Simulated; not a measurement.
# S2Nb, HSE06: a self-consistent calculation at fixed positions

Program: an electronic-structure code (development build), plane waves with its own PAW datasets. The cell matches entry 1538044 of the Crystallography Open Database, at 1.005 times its volume per atom.

## Input

Lengths are in Å, energies in eV and positions fractional. Keys for the starting density, mixing and convergence are left out.

```yaml
crystal:
  lattice:
    - [3.335395, 0.0, 0.0]
    - [-1.667697, 2.888542, 0.0]
    - [-1.667697, 0.962847, 5.942943]
  atoms:
    - { symbol: S, position: [0.25, 0.75, 0.75] }
    - { symbol: S, position: [0.75, 0.25, 0.25] }
    - { symbol: Nb, position: [0.0, 0.0, 0.0] }
kpoints:
  mp_grid: { grid: [4, 4, 2], shift: [0, 0, 0] }
magnetization:
  spin_polarized: false
scf:
  occupations: { method: fermi_dirac }
hamiltonian:
  pseudopotentials: { kind: paw }
  xc: hse06
basis:
  ecutwfc: 420
```

## Result

The hybrid ran on the mesh above. Its free energy and density were then corrected to a 6×6×3 mesh, by adding the change that a PBE run showed between the two meshes.

- Free energy: -6362.5658 eV per cell, -2120.8553 eV per atom (its zero depends on the PAW datasets)
- Valence electrons: 25
- k-points at the start of the run: 14
- Spin: not polarised

Electrons near each atom are the smooth valence density's integral over a sphere (radii in Å: S 1.32, Nb 1.40). The spheres may overlap, only waves up to 11 Å⁻¹ are summed, and the values aren't ionic charges.

| Atom | Electrons |
|---|---|
| S 1 | 5.52 |
| S 2 | 5.52 |
| Nb 3 | 11.53 |

Long-wave Fourier components of the smooth valence density, as the integral over the cell of the density times exp(-iG·r), in electrons:

| h k l | d, Å | Re | Im |
|---|---|---|---|
| 0 0 1 | 5.943 | 10.7 | 0.00 |
| 0 0 2 | 2.971 | 1.44 | 0.00 |
| 1 0 0 | 2.851 | 6.32 | 0.00 |
| 1 -1 -1 | 2.851 | 6.32 | 0.00 |
| 0 1 0 | 2.851 | 6.32 | 0.00 |
| 1 0 -1 | 2.748 | 1.58 | 0.00 |
| 1 -1 0 | 2.748 | 1.59 | 0.00 |
| 0 1 1 | 2.748 | 1.58 | 0.00 |
| 1 -1 -2 | 2.424 | 8.34 | 0.00 |
| 1 0 1 | 2.424 | 8.36 | 0.00 |
| 0 1 -1 | 2.424 | 8.36 | 0.00 |
| 1 -1 1 | 2.244 | 4.39 | 0.00 |
| 0 1 2 | 2.244 | 4.38 | 0.00 |
| 1 0 -2 | 2.244 | 4.38 | 0.00 |

This state isn't known to be the ground state.
